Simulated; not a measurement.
# S8Sm4Cu4, PBE: a self-consistent calculation at fixed positions

Program: an electronic-structure code (development build), plane waves with its own PAW datasets. The cell matches entry 1534063 of the Crystallography Open Database, at 0.995 times its volume per atom.

## Input

Lengths are in Å, energies in eV and positions fractional. Keys for the starting density, mixing and convergence are left out.

```yaml
crystal:
  lattice:
    - [6.460426, 0.0, 0.0]
    - [0.0, 7.096037, 0.0]
    - [-0.983195, 0.0, 6.696202]
  atoms:
    - { symbol: S, position: [0.57828, 0.27193, 0.0003] }
    - { symbol: S, position: [0.42172, 0.77193, 0.4997] }
    - { symbol: S, position: [0.42172, 0.72807, 0.9997] }
    - { symbol: S, position: [0.57828, 0.22807, 0.5003] }
    - { symbol: Sm, position: [0.30683, 0.05142, 0.19725] }
    - { symbol: Sm, position: [0.69317, 0.55142, 0.30275] }
    - { symbol: Sm, position: [0.69317, 0.94858, 0.80275] }
    - { symbol: Sm, position: [0.30683, 0.44858, 0.69725] }
    - { symbol: S, position: [0.08924, 0.38443, 0.28228] }
    - { symbol: S, position: [0.91076, 0.88443, 0.21772] }
    - { symbol: S, position: [0.91076, 0.61557, 0.71772] }
    - { symbol: S, position: [0.08924, 0.11557, 0.78228] }
    - { symbol: Cu, position: [0.08809, 0.65574, 0.06171] }
    - { symbol: Cu, position: [0.91191, 0.15574, 0.43829] }
    - { symbol: Cu, position: [0.91191, 0.34426, 0.93829] }
    - { symbol: Cu, position: [0.08809, 0.84426, 0.56171] }
kpoints:
  mp_grid: { grid: [3, 3, 3], shift: [0.0, 0.0, 0.0] }
magnetization:
  spin_polarized: false
scf:
  occupations: { method: fermi_dirac }
  lower_state_search: "off"
hamiltonian:
  pseudopotentials: { kind: paw }
  xc: pbe
basis:
  ecutwfc: 420
```

## Result

- Free energy: -66698.9670 eV per cell, -4168.6854 eV per atom (its zero depends on the PAW datasets)
- Energy extrapolated to zero smearing: -66697.3905 eV per cell
- Valence electrons: 188
- k-points at the start of the run: 10
- Spin: not polarised

Electrons near each atom are the smooth valence density's integral over a sphere (radii in Å: S 1.32, Sm 1.40, Cu 1.40). The spheres may overlap, only waves up to 11 Å⁻¹ are summed, and the values aren't ionic charges.

| Atom | Electrons |
|---|---|
| S 1 | 5.44 |
| S 2 | 5.44 |
| S 3 | 5.44 |
| S 4 | 5.44 |
| Sm 5 | 13.68 |
| Sm 6 | 13.68 |
| Sm 7 | 13.68 |
| Sm 8 | 13.68 |
| S 9 | 5.44 |
| S 10 | 5.44 |
| S 11 | 5.44 |
| S 12 | 5.44 |
| Cu 13 | 18.68 |
| Cu 14 | 18.68 |
| Cu 15 | 18.68 |
| Cu 16 | 18.68 |

Long-wave Fourier components of the smooth valence density, as its integral over the cell times exp(-iG·r), in electrons:

| h k l | d, Å | Re | Im |
|---|---|---|---|
| 1 0 0 | 6.392 | 40.7 | 0.00 |
| 0 1 1 | 4.870 | -19.8 | 0.00 |
| 0 1 -1 | 4.870 | -19.8 | 0.00 |
| 1 1 0 | 4.749 | 17.3 | 0.00 |
| 1 -1 0 | 4.749 | -17.3 | 0.00 |
| 1 1 -1 | 4.088 | -5.59 | 0.00 |
| 1 -1 -1 | 4.088 | -5.59 | 0.00 |
| 1 1 1 | 3.690 | -50.7 | 0.00 |
| 1 -1 1 | 3.690 | -50.7 | 0.00 |
| 0 2 0 | 3.548 | -3.10 | 0.00 |
| 0 0 2 | 3.348 | 14.4 | 0.00 |
| 2 0 0 | 3.196 | 10.7 | 0.00 |
| 1 0 -2 | 3.161 | 67.2 | 0.00 |
| 0 2 1 | 3.135 | -30.2 | 0.00 |

This state isn't known to be the ground state.
